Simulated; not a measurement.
# N2Au2O2C2, PBE: a self-consistent calculation at fixed positions

Program: an electronic-structure code (development build), plane waves with its own PAW datasets. The cell is a known structure type with other elements put in, at an estimated volume. It was generated, and needn't be a real material.

## Input

Lengths are in Å, energies in eV and positions fractional. Keys for the starting density, mixing and convergence are left out.

```yaml
crystal:
  lattice:
    - [5.366807, 0.0, 0.0]
    - [0.0, 6.248364, 0.0]
    - [0.0, 0.0, 3.349719]
  atoms:
    - { symbol: "N", position: [0.7865, 0.25, 0.2211] }
    - { symbol: "N", position: [0.2135, 0.75, 0.7789] }
    - { symbol: Au, position: [0.0, 0.0, 0.0] }
    - { symbol: Au, position: [0.0, 0.5, 0.0] }
    - { symbol: O, position: [0.3772, 0.25, 0.4415] }
    - { symbol: O, position: [0.6228, 0.75, 0.5585] }
    - { symbol: C, position: [0.5792, 0.25, 0.3259] }
    - { symbol: C, position: [0.4208, 0.75, 0.6741] }
kpoints:
  mp_grid: { grid: [4, 3, 5], shift: [0.0, 0.5, 0.0] }
magnetization:
  spin_polarized: false
scf:
  occupations: { method: fermi_dirac, width: 0.1422 }
  lower_state_search: "off"
hamiltonian:
  pseudopotentials: { kind: paw }
  xc: pbe
basis:
  ecutwfc: 420
```

## Result

- Free energy: -28698.7020 eV per cell, -3587.3378 eV per atom (its zero depends on the PAW datasets)
- Energy extrapolated to zero smearing: -28698.7019 eV per cell
- Valence electrons: 68
- k-points at the start of the run: 22
- Spin: not polarised

Electrons near each atom are the smooth valence density's integral over a sphere (radii in Å: N 1.02, Au 1.40, O 0.95, C 1.06). The spheres may overlap, only waves up to 11 Å⁻¹ are summed, and the values aren't ionic charges.

| Atom | Electrons |
|---|---|
| N 1 | 5.54 |
| N 2 | 5.54 |
| Au 3 | 17.87 |
| Au 4 | 17.87 |
| O 5 | 6.05 |
| O 6 | 6.05 |
| C 7 | 5.93 |
| C 8 | 5.93 |

Long-wave Fourier components of the smooth valence density, as its integral over the cell times exp(-iG·r), in electrons:

| h k l | d, Å | Re | Im |
|---|---|---|---|
| 1 0 0 | 5.367 | 20.9 | 0.00 |
| 1 1 0 | 4.071 | 3.34 | 0.00 |
| 1 -1 0 | 4.071 | -3.34 | 0.00 |
| 0 0 1 | 3.350 | 15.9 | 0.00 |
| 0 2 0 | 3.124 | 3.78 | 0.00 |
| 0 1 1 | 2.952 | -13.3 | 0.00 |
| 0 1 -1 | 2.952 | 13.3 | 0.00 |
| 1 0 1 | 2.842 | 35.5 | 0.00 |
| 1 0 -1 | 2.842 | 24.0 | 0.00 |
| 1 2 0 | 2.700 | 29.2 | 0.00 |
| 1 -2 0 | 2.700 | 29.2 | 0.00 |
| 2 0 0 | 2.683 | 17.6 | 0.00 |
| 1 1 1 | 2.587 | 8.91 | 0.00 |
| 1 1 -1 | 2.587 | 1.75 | 0.00 |

This state isn't known to be the ground state.
